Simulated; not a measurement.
# FeO3Ba, revPBE: a self-consistent calculation at fixed positions

Program: an electronic-structure code (development build), plane waves with its own PAW datasets. The cell matches entry 4124844 of the Crystallography Open Database, at 1.016 times its volume per atom.

## Input

Lengths are in Å, energies in eV and positions fractional. Keys for the starting density, mixing and convergence are left out.

```yaml
crystal:
  lattice:
    - [4.041729, 0.0, 0.0]
    - [0.0, 4.041729, 0.0]
    - [0.0, 0.0, 4.041729]
  atoms:
    - { symbol: Fe, position: [0.5, 0.5, 0.5] }
    - { symbol: O, position: [0.5, 0.5, 0.0] }
    - { symbol: O, position: [0.0, 0.5, 0.5] }
    - { symbol: O, position: [0.5, 0.0, 0.5] }
    - { symbol: Ba, position: [0.0, 0.0, 0.0] }
kpoints:
  mp_grid: { grid: [5, 5, 5], shift: [0.5, 0.5, 0.5] }
magnetization:
  spin_polarized: false
scf:
  occupations: { method: cold, width: 0.2791 }
  lower_state_search: "off"
hamiltonian:
  pseudopotentials: { kind: paw }
  xc: revpbe
basis:
  ecutwfc: 420
```

## Result

- Free energy: -12147.0451 eV per cell, -2429.4090 eV per atom (its zero depends on the PAW datasets)
- Energy extrapolated to zero smearing: -12147.0162 eV per cell
- Valence electrons: 44
- k-points at the start of the run: 10
- Spin: not polarised

Electrons near each atom are the smooth valence density's integral over a sphere (radii in Å: Fe 1.40, O 0.95, Ba 1.40). The spheres may overlap, only waves up to 11 Å⁻¹ are summed, and the values aren't ionic charges.

| Atom | Electrons |
|---|---|
| Fe 1 | 15.95 |
| O 2 | 5.58 |
| O 3 | 5.58 |
| O 4 | 5.58 |
| Ba 5 | 7.42 |

Long-wave Fourier components of the smooth valence density, as its integral over the cell times exp(-iG·r), in electrons:

| h k l | d, Å | Re | Im |
|---|---|---|---|
| 0 0 1 | 4.042 | -12.7 | 0.00 |
| 0 1 0 | 4.042 | -12.7 | 0.00 |
| 1 0 0 | 4.042 | -12.7 | 0.00 |
| 0 1 1 | 2.858 | 9.71 | 0.00 |
| 0 1 -1 | 2.858 | 9.71 | 0.00 |
| 1 0 1 | 2.858 | 9.71 | 0.00 |
| 1 0 -1 | 2.858 | 9.71 | 0.00 |
| 1 1 0 | 2.858 | 9.71 | 0.00 |
| 1 -1 0 | 2.858 | 9.71 | 0.00 |
| 1 1 1 | 2.333 | 3.16 | 0.00 |
| 1 1 -1 | 2.333 | 3.16 | 0.00 |
| 1 -1 1 | 2.333 | 3.16 | 0.00 |
| 1 -1 -1 | 2.333 | 3.16 | 0.00 |
| 0 0 2 | 2.021 | 18.5 | 0.00 |

This state isn't known to be the ground state.
